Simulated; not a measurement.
# F6K2SeS, PBE: a self-consistent calculation at fixed positions

Program: an electronic-structure code (development build), plane waves with its own PAW datasets. The cell is a crystal's, with a point defect. It was generated, and needn't be a real material.

## Input

Lengths are in Å, energies in eV and positions fractional. Keys for the starting density, mixing and convergence are left out.

```yaml
crystal:
  lattice:
    - [7.059957, -0.011443, -0.200838]
    - [-0.009308, 5.65269, -0.015999]
    - [-1.566459, -0.010203, 4.64851]
  atoms:
    - { symbol: F, position: [0.693384, 0.028985, 0.331368] }
    - { symbol: F, position: [0.308163, 0.5416, 0.660798] }
    - { symbol: F, position: [0.306728, 0.96611, 0.660081] }
    - { symbol: F, position: [0.68828, 0.459021, 0.332564] }
    - { symbol: K, position: [0.291716, 0.254239, 0.160054] }
    - { symbol: K, position: [0.716131, 0.753529, 0.854967] }
    - { symbol: F, position: [0.880806, 0.260453, 0.782389] }
    - { symbol: F, position: [0.116994, 0.766817, 0.211924] }
    - { symbol: Se, position: [0.830491, 0.256479, 0.428442] }
    - { symbol: S, position: [0.161797, 0.759792, 0.572333] }
kpoints:
  mp_grid: { grid: [3, 3, 4], shift: [0.5, 0.5, 0.0] }
magnetization:
  spin_polarized: false
scf:
  occupations: { method: fermi_dirac }
  lower_state_search: "off"
hamiltonian:
  pseudopotentials: { kind: paw }
  xc: pbe
basis:
  ecutwfc: 420
```

## Result

- Free energy: -14284.6013 eV per cell, -1428.4601 eV per atom (its zero depends on the PAW datasets)
- Energy extrapolated to zero smearing: -14284.5210 eV per cell
- Valence electrons: 82
- k-points at the start of the run: 19
- Spin: not polarised

Electrons near each atom are the smooth valence density's integral over a sphere (radii in Å: F 0.96, K 1.40, Se 1.40, S 1.32). The spheres may overlap, only waves up to 11 Å⁻¹ are summed, and the values aren't ionic charges.

| Atom | Electrons |
|---|---|
| F 1 | 6.93 |
| F 2 | 6.84 |
| F 3 | 6.89 |
| F 4 | 7.05 |
| K 5 | 7.81 |
| K 6 | 7.82 |
| F 7 | 6.84 |
| F 8 | 6.76 |
| Se 9 | 18.95 |
| S 10 | 7.74 |

Long-wave Fourier components of the smooth valence density, as its integral over the cell times exp(-iG·r), in electrons:

| h k l | d, Å | Re | Im |
|---|---|---|---|
| 1 0 0 | 6.626 | 6.58 | 8.45 |
| 0 1 0 | 5.653 | 0.13 | -9.07 |
| 0 0 1 | 4.602 | -17.6 | -4.50 |
| 1 0 -1 | 4.598 | -10.6 | -4.98 |
| 1 -1 0 | 4.311 | -15.1 | 2.87 |
| 1 1 0 | 4.290 | 15.6 | -4.69 |
| 0 1 -1 | 3.579 | 9.43 | 8.78 |
| 1 1 -1 | 3.571 | -27.3 | 7.92 |
| 1 -1 -1 | 3.563 | 27.5 | -5.59 |
| 0 1 1 | 3.559 | -8.85 | 7.69 |
| 2 0 0 | 3.313 | -32.2 | 7.31 |
| 1 0 1 | 3.284 | 5.39 | -7.28 |
| 2 0 -1 | 3.281 | 23.5 | -8.73 |
| 2 -1 0 | 2.865 | -22.9 | -5.66 |

This state isn't known to be the ground state.
